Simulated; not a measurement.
# Ni2S2Bi, r2SCAN: a self-consistent calculation at fixed positions

Program: an electronic-structure code (development build), plane waves with its own PAW datasets. The cell is a known structure type with other elements put in, at an estimated volume. It was generated, and needn't be a real material.

## Input

Lengths are in Å, energies in eV and positions fractional. Keys for the starting density, mixing and convergence are left out.

```yaml
crystal:
  lattice:
    - [0.0, 3.89638, 0.0]
    - [3.89638, 0.0, 0.0]
    - [1.94819, 1.94819, -6.560756]
  atoms:
    - { symbol: Ni, position: [0.75, 0.25, 0.5] }
    - { symbol: Ni, position: [0.25, 0.75, 0.5] }
    - { symbol: S, position: [0.36, 0.36, 0.28] }
    - { symbol: S, position: [0.64, 0.64, 0.72] }
    - { symbol: Bi, position: [0.0, 0.0, 0.0] }
kpoints:
  mp_grid: { grid: [5, 5, 3], shift: [0.0, 0.0, 0.0] }
magnetization:
  spin_polarized: false
scf:
  occupations: { method: fermi_dirac }
  lower_state_search: "off"
hamiltonian:
  pseudopotentials: { kind: paw }
  xc: r2scan
basis:
  ecutwfc: 500
```

## Result

- Free energy: -25912.8863 eV per cell, -5182.5773 eV per atom (its zero depends on the PAW datasets)
- Energy extrapolated to zero smearing: -25912.7902 eV per cell
- Valence electrons: 63
- k-points at the start of the run: 24
- Spin: not polarised

Electrons near each atom are the smooth valence density's integral over a sphere (radii in Å: Ni 1.38, S 1.32, Bi 1.40). The spheres may overlap, only waves up to 11 Å⁻¹ are summed, and the values aren't ionic charges.

| Atom | Electrons |
|---|---|
| Ni 1 | 17.49 |
| Ni 2 | 17.49 |
| S 3 | 5.29 |
| S 4 | 5.29 |
| Bi 5 | 12.57 |

Long-wave Fourier components of the smooth valence density, as its integral over the cell times exp(-iG·r), in electrons:

| h k l | d, Å | Re | Im |
|---|---|---|---|
| 0 0 1 | 6.561 | -22.8 | 0.00 |
| 0 1 0 | 3.735 | 5.02 | 0.00 |
| 0 1 1 | 3.735 | 5.02 | 0.00 |
| 1 0 0 | 3.735 | 5.02 | 0.00 |
| 1 0 1 | 3.735 | 5.02 | 0.00 |
| 0 0 2 | 3.280 | 31.4 | 0.00 |
| 0 1 2 | 2.909 | 11.8 | 0.00 |
| 0 1 -1 | 2.909 | 11.8 | 0.00 |
| 1 0 2 | 2.909 | 11.8 | 0.00 |
| 1 0 -1 | 2.909 | 11.8 | 0.00 |
| 1 1 1 | 2.755 | -14.6 | 0.00 |
| 1 -1 0 | 2.755 | -14.6 | 0.00 |
| 1 1 0 | 2.540 | 30.7 | 0.00 |
| 1 1 2 | 2.540 | 30.7 | 0.00 |

This state isn't known to be the ground state.
